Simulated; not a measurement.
# AuCrS2, PBE0: a self-consistent calculation at fixed positions

Program: an electronic-structure code (development build), plane waves with its own PAW datasets. The cell matches entry 1510099 of the Crystallography Open Database, at 0.994 times its volume per atom.

## Input

Lengths are in Å, energies in eV and positions fractional. Keys for the starting density, mixing and convergence are left out.

```yaml
crystal:
  lattice:
    - [1.737581, 3.009579, 0.0]
    - [-1.737581, 3.009579, 0.0]
    - [-1.737581, 1.00319, 7.139666]
  atoms:
    - { symbol: Au, position: [0.8327, 0.3346, 0.4982], spin: 0.0 }
    - { symbol: Cr, position: [0.3333, 0.3334, 0.9999], spin: 3.0 }
    - { symbol: S, position: [0.9403, 0.1194, 0.821], spin: 0.0 }
    - { symbol: S, position: [0.7253, 0.5494, 0.176], spin: 0.0 }
kpoints:
  mp_grid: { grid: [4, 4, 2], shift: [0, 0, 0] }
magnetization:
  spin_polarized: true
scf:
  occupations: { method: fermi_dirac, width: 0.019 }
hamiltonian:
  pseudopotentials: { kind: paw }
  xc: pbe0
basis:
  ecutwfc: 420
```

## Result

The hybrid ran on the mesh above. Its free energy and density were then corrected to a 6×6×3 mesh, by adding the change that a PBE run showed between the two meshes.

- Free energy: -18334.7464 eV per cell, -4583.6866 eV per atom (its zero depends on the PAW datasets)
- Valence electrons: 45
- k-points at the start of the run: 14
- Spin: collinear
- Total spin moment of the cell: about 3.0 μB

Electrons near each atom are the smooth valence density's integral over a sphere (radii in Å: Au 1.40, Cr 1.40, S 1.32). The spheres may overlap, only waves up to 11 Å⁻¹ are summed, and the values aren't ionic charges. The spin moments are the program's own, from other spheres that don't overlap.

| Atom | Electrons | Spin moment, μB |
|---|---|---|
| Au 1 | 17.91 | -0.01 |
| Cr 2 | 13.53 | 2.78 |
| S 3 | 5.60 | -0.07 |
| S 4 | 5.62 | -0.07 |

Long-wave Fourier components of the smooth valence density, as its integral over the cell times exp(-iG·r), in electrons:

| h k l | d, Å | Re | Im |
|---|---|---|---|
| 0 0 1 | 7.140 | 0.07 | -0.14 |
| 0 0 2 | 3.570 | 19.6 | 0.24 |
| 1 0 0 | 2.980 | 3.13 | 5.55 |
| 1 1 0 | 2.980 | 3.13 | -5.55 |
| 0 1 1 | 2.980 | 3.14 | 5.54 |
| 0 1 0 | 2.897 | -10.8 | -18.6 |
| 1 0 -1 | 2.897 | -10.8 | -18.6 |
| 1 1 1 | 2.897 | -10.8 | 18.6 |
| 1 0 1 | 2.624 | -7.44 | -13.1 |
| 1 1 -1 | 2.624 | -7.44 | 13.1 |
| 0 1 2 | 2.624 | -7.45 | -13.1 |
| 0 1 -1 | 2.463 | -0.79 | -1.62 |
| 1 0 -2 | 2.463 | -0.80 | -1.62 |
| 1 1 2 | 2.463 | -0.80 | 1.62 |

This state isn't known to be the ground state. A hybrid can settle in a wrong state on a partly filled d or f shell, so these values are doubtful.
